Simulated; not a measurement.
# Ga2Se4Er, PBE: a self-consistent calculation at fixed positions

Program: an electronic-structure code (development build), plane waves with its own PAW datasets. The cell is a known structure type with other elements put in, at an estimated volume. It was generated, and needn't be a real material.

## Input

Lengths are in Å, energies in eV and positions fractional. Keys for the starting density, mixing and convergence are left out.

```yaml
crystal:
  lattice:
    - [0.0, 5.777323, 0.0]
    - [5.777323, 0.0, 0.0]
    - [2.888662, 2.888662, -5.448779]
  atoms:
    - { symbol: Ga, position: [0.75, 0.25, 0.5] }
    - { symbol: Se, position: [0.375, 0.375, 0.75] }
    - { symbol: Se, position: [0.625, 0.125, 0.25] }
    - { symbol: Se, position: [0.875, 0.875, 0.75] }
    - { symbol: Se, position: [0.125, 0.625, 0.25] }
    - { symbol: Ga, position: [0.5, 0.5, 0.0] }
    - { symbol: Er, position: [0.0, 0.0, 0.0], spin: 3.0 }
kpoints:
  mp_grid: { grid: [4, 4, 4], shift: [0.0, 0.0, 0.5] }
magnetization:
  spin_polarized: true
scf:
  occupations: { method: fermi_dirac }
hamiltonian:
  pseudopotentials: { kind: paw }
  xc: pbe
basis:
  ecutwfc: 420
```

## Result

- Free energy: -41533.6885 eV per cell, -5933.3841 eV per atom (its zero depends on the PAW datasets)
- Energy extrapolated to zero smearing: -41533.5910 eV per cell
- Valence electrons: 112
- k-points at the start of the run: 32 (the crystal's symmetry wasn't imposed)
- Spin: collinear
- Total spin moment of the cell: about 2.4 μB

Electrons near each atom are the smooth valence density's integral over a sphere (radii in Å: Ga 1.40, Se 1.40, Er 1.40). The spheres may overlap, only waves up to 11 Å⁻¹ are summed, and the values aren't ionic charges. The spin moments are the program's own, from other spheres that don't overlap.

| Atom | Electrons | Spin moment, μB |
|---|---|---|
| Ga 1 | 12.05 | -0.01 |
| Se 2 | 15.19 | -0.01 |
| Se 3 | 15.19 | -0.01 |
| Se 4 | 15.19 | -0.01 |
| Se 5 | 15.19 | -0.01 |
| Ga 6 | 12.05 | -0.01 |
| Er 7 | 20.47 | 2.45 |

Long-wave Fourier components of the smooth valence density, as its integral over the cell times exp(-iG·r), in electrons:

| h k l | d, Å | Re | Im |
|---|---|---|---|
| 0 0 1 | 5.449 | 18.9 | 0.00 |
| 0 1 1 | 5.104 | 7.43 | 11.1 |
| 1 0 1 | 5.104 | 7.43 | -11.1 |
| 0 1 0 | 5.104 | 7.43 | -11.1 |
| 1 0 0 | 5.104 | 7.43 | 11.1 |
| 1 -1 0 | 4.085 | 17.0 | 0.00 |
| 1 1 1 | 4.085 | 17.0 | 0.00 |
| 1 1 2 | 3.269 | 34.2 | -46.1 |
| 1 -1 1 | 3.269 | 34.2 | 46.1 |
| 1 -1 -1 | 3.269 | 34.2 | -46.1 |
| 1 1 0 | 3.269 | 34.2 | 46.1 |
| 0 1 2 | 3.075 | 5.73 | -9.00 |
| 1 0 2 | 3.075 | 5.74 | 9.00 |
| 0 1 -1 | 3.075 | 5.74 | 8.99 |

This state isn't known to be the ground state. An open f shell has many self-consistent states, and a run often ends in a higher one.
